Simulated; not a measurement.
# O3TiLa, a composed functional: a self-consistent calculation at fixed positions

Program: an electronic-structure code (development build), plane waves with its own PAW datasets. The cell is strained, with displaced atoms. It was generated, and needn't be a real material.

## Input

Lengths are in Å, energies in eV and positions fractional. Keys for the starting density, mixing and convergence are left out.

```yaml
crystal:
  lattice:
    - [3.872466, 0.000155, 0.000198]
    - [0.000155, 3.872027, -1.1e-05]
    - [0.000198, -1.1e-05, 3.872359]
  atoms:
    - { symbol: O, position: [0.513645, 0.453841, 0.058373], spin: 0.0 }
    - { symbol: O, position: [0.00302, 0.54605, 0.510499], spin: 0.0 }
    - { symbol: O, position: [0.478784, 0.018827, 0.534893], spin: 0.0 }
    - { symbol: Ti, position: [0.458568, 0.483135, 0.5295], spin: 1.0 }
    - { symbol: La, position: [0.007156, 0.027032, 0.012982], spin: 0.0 }
kpoints:
  mp_grid: { grid: [5, 5, 5], shift: [0, 0, 0] }
magnetization:
  spin_polarized: true
scf:
  occupations: { method: fermi_dirac, width: 0.0234 }
hamiltonian:
  pseudopotentials: { kind: paw }
  xc:
    exchange: pbe
    correlation: pbe
    exx: { coeff: 0.489, omega: 0.323 }
basis:
  ecutwfc: 420
```

## Result

- Free energy: -10467.2093 eV per cell, -2093.4419 eV per atom (its zero depends on the PAW datasets)
- Energy extrapolated to zero smearing: -10467.2093 eV per cell
- Valence electrons: 41
- k-points at the start of the run: 63
- Spin: collinear
- Total spin moment of the cell: about 1.0 μB

Electrons near each atom are the smooth valence density's integral over a sphere (radii in Å: O 0.95, Ti 1.40, La 1.40). The spheres may overlap, only waves up to 11 Å⁻¹ are summed, and the values aren't ionic charges. The spin moments are the program's own, from other spheres that don't overlap.

| Atom | Electrons | Spin moment, μB |
|---|---|---|
| O 1 | 5.88 | 0.02 |
| O 2 | 5.88 | 0.00 |
| O 3 | 5.89 | 0.01 |
| Ti 4 | 12.73 | 0.58 |
| La 5 | 8.05 | 0.02 |

Long-wave Fourier components of the smooth valence density, as the integral over the cell of the density times exp(-iG·r), in electrons:

| h k l | d, Å | Re | Im |
|---|---|---|---|
| 1 0 0 | 3.873 | -7.85 | -2.84 |
| 0 0 1 | 3.872 | -8.18 | 0.73 |
| 0 1 0 | 3.872 | -7.78 | -2.51 |
| 1 0 1 | 2.738 | 6.20 | 1.99 |
| 1 1 0 | 2.738 | 5.29 | 3.84 |
| 1 0 -1 | 2.738 | 5.00 | 3.15 |
| 0 1 -1 | 2.738 | 6.29 | -2.42 |
| 0 1 1 | 2.738 | 5.66 | -1.12 |
| 1 -1 0 | 2.738 | 5.80 | -2.37 |
| 1 1 1 | 2.236 | 6.88 | -4.24 |
| 1 -1 1 | 2.236 | 6.15 | -1.32 |
| 1 1 -1 | 2.236 | 7.31 | -1.26 |
| 1 -1 -1 | 2.236 | 6.86 | 1.30 |
| 2 0 0 | 1.936 | 13.9 | 2.36 |

This state isn't known to be the ground state. A hybrid can settle in a wrong state on a partly filled d or f shell, so these values are doubtful.
